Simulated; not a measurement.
# O8P2CuLi2, a composed functional: a self-consistent calculation at fixed positions

Program: an electronic-structure code (development build), plane waves with its own PAW datasets. The cell is a known structure type with other elements put in, then strained and with its atoms displaced. It was generated, and needn't be a real material.

## Input

Lengths are in Å, energies in eV and positions fractional. Keys for the starting density, mixing and convergence are left out.

```yaml
crystal:
  lattice:
    - [5.169468, -0.013226, 0.013433]
    - [2.309945, 5.091074, 0.038887]
    - [0.438376, 2.008284, 5.709664]
  atoms:
    - { symbol: O, position: [0.281804, 0.271114, 0.080768] }
    - { symbol: O, position: [0.711928, 0.727258, 0.91809] }
    - { symbol: P, position: [0.274056, 0.963599, 0.338136] }
    - { symbol: P, position: [0.724123, 0.031521, 0.660404] }
    - { symbol: Cu, position: [0.507919, 0.485972, 0.9993] }
    - { symbol: O, position: [0.848769, 0.227291, 0.355571] }
    - { symbol: O, position: [0.160878, 0.776068, 0.646345] }
    - { symbol: Li, position: [0.95304, 0.566925, 0.237573] }
    - { symbol: Li, position: [0.051151, 0.431864, 0.761383] }
    - { symbol: O, position: [0.237537, 0.743726, 0.181764] }
    - { symbol: O, position: [0.772049, 0.244879, 0.824016] }
    - { symbol: O, position: [0.665957, 0.775898, 0.441619] }
    - { symbol: O, position: [0.331935, 0.216846, 0.561833] }
kpoints:
  mp_grid: { grid: [4, 4, 3], shift: [0.5, 0.0, 0.5] }
magnetization:
  spin_polarized: false
scf:
  occupations: { method: fermi_dirac }
  lower_state_search: "off"
hamiltonian:
  pseudopotentials: { kind: paw }
  xc: { exchange: r2scan, correlation: pbesol }
basis:
  ecutwfc: 500
```

## Result

- Free energy: -13120.2931 eV per cell, -1009.2533 eV per atom (its zero depends on the PAW datasets)
- Energy extrapolated to zero smearing: -13120.1499 eV per cell
- Valence electrons: 83
- k-points at the start of the run: 24
- Spin: not polarised

Electrons near each atom are the smooth valence density's integral over a sphere (radii in Å: O 0.95, P 1.39, Cu 1.40, Li 1.40). The spheres may overlap, only waves up to 11 Å⁻¹ are summed, and the values aren't ionic charges.

| Atom | Electrons |
|---|---|
| O 1 | 5.61 |
| O 2 | 5.60 |
| P 3 | 4.92 |
| P 4 | 4.84 |
| Cu 5 | 18.55 |
| O 6 | 5.52 |
| O 7 | 5.52 |
| Li 8 | 3.15 |
| Li 9 | 3.12 |
| O 10 | 5.56 |
| O 11 | 5.56 |
| O 12 | 5.53 |
| O 13 | 5.53 |

Long-wave Fourier components of the smooth valence density, as its integral over the cell times exp(-iG·r), in electrons:

| h k l | d, Å | Re | Im |
|---|---|---|---|
| 0 0 1 | 5.695 | 11.4 | 0.16 |
| 0 1 0 | 4.797 | -12.9 | -1.36 |
| 1 0 0 | 4.699 | -13.7 | 0.46 |
| 0 1 1 | 4.493 | -20.6 | -1.24 |
| 1 1 0 | 4.374 | 12.3 | -0.20 |
| 1 1 1 | 3.953 | 9.48 | 0.88 |
| 1 0 -1 | 3.768 | -8.79 | 1.06 |
| 1 0 1 | 3.497 | -20.5 | 0.73 |
| 0 1 -1 | 3.178 | -22.1 | -1.89 |
| 1 1 -1 | 3.128 | 17.3 | 0.86 |
| 0 1 2 | 2.920 | -10.1 | -1.67 |
| 0 0 2 | 2.848 | 12.5 | 0.22 |
| 1 -1 0 | 2.826 | 10.6 | -1.17 |
| 1 -1 -1 | 2.821 | 14.4 | -1.80 |

This state isn't known to be the ground state.
